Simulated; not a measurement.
# Si2O4, a composed functional: a self-consistent calculation at fixed positions

Program: an electronic-structure code (development build), plane waves with its own PAW datasets. The cell matches entry 9007530 of the Crystallography Open Database, at 0.989 times its volume per atom.

## Input

Lengths are in Å, energies in eV and positions fractional. Keys for the starting density, mixing and convergence are left out.

```yaml
crystal:
  lattice:
    - [4.1641119, 0.0, 0.0]
    - [0.0, 4.1641119, 0.0]
    - [0.0, 0.0, 2.65540603]
  atoms:
    - { symbol: Si, position: [0.0, 0.0, 0.0] }
    - { symbol: Si, position: [0.5, 0.5, 0.5] }
    - { symbol: O, position: [0.3062, 0.3062, 0.0] }
    - { symbol: O, position: [0.1938, 0.8062, 0.5] }
    - { symbol: O, position: [0.6938, 0.6938, 0.0] }
    - { symbol: O, position: [0.8062, 0.1938, 0.5] }
kpoints:
  mp_grid: { grid: [4, 4, 7], shift: [0.5, 0.5, 0.0] }
magnetization:
  spin_polarized: false
scf:
  occupations: { method: fermi_dirac }
  lower_state_search: "off"
hamiltonian:
  pseudopotentials: { kind: paw }
  xc: { exchange: r2scan, correlation: pbe }
basis:
  ecutwfc: 500
```

## Result

- Free energy: -3559.9972 eV per cell, -593.3329 eV per atom (its zero depends on the PAW datasets)
- Energy extrapolated to zero smearing: -3559.9972 eV per cell
- Valence electrons: 32
- k-points at the start of the run: 12
- Spin: not polarised

Electrons near each atom are the smooth valence density's integral over a sphere (radii in Å: Si 1.40, O 0.95). The spheres may overlap, only waves up to 11 Å⁻¹ are summed, and the values aren't ionic charges.

| Atom | Electrons |
|---|---|
| Si 1 | 6.65 |
| Si 2 | 6.65 |
| O 3 | 6.07 |
| O 4 | 6.07 |
| O 5 | 6.07 |
| O 6 | 6.07 |

Long-wave Fourier components of the smooth valence density, as its integral over the cell times exp(-iG·r), in electrons:

| h k l | d, Å | Re | Im |
|---|---|---|---|
| 1 1 0 | 2.945 | 3.75 | 0.00 |
| 1 -1 0 | 2.945 | 3.75 | 0.00 |
| 0 1 1 | 2.239 | -4.51 | 0.00 |
| 0 1 -1 | 2.239 | -4.51 | 0.00 |
| 1 0 1 | 2.239 | -4.51 | 0.00 |
| 1 0 -1 | 2.239 | -4.51 | 0.00 |
| 0 2 0 | 2.082 | -9.62 | 0.00 |
| 2 0 0 | 2.082 | -9.62 | 0.00 |
| 1 1 1 | 1.972 | -10.8 | 0.00 |
| 1 1 -1 | 1.972 | -10.8 | 0.00 |
| 1 -1 1 | 1.972 | 10.8 | 0.00 |
| 1 -1 -1 | 1.972 | 10.8 | 0.00 |
| 1 2 0 | 1.862 | 6.92 | 0.00 |
| 1 -2 0 | 1.862 | -6.92 | 0.00 |

This state isn't known to be the ground state.
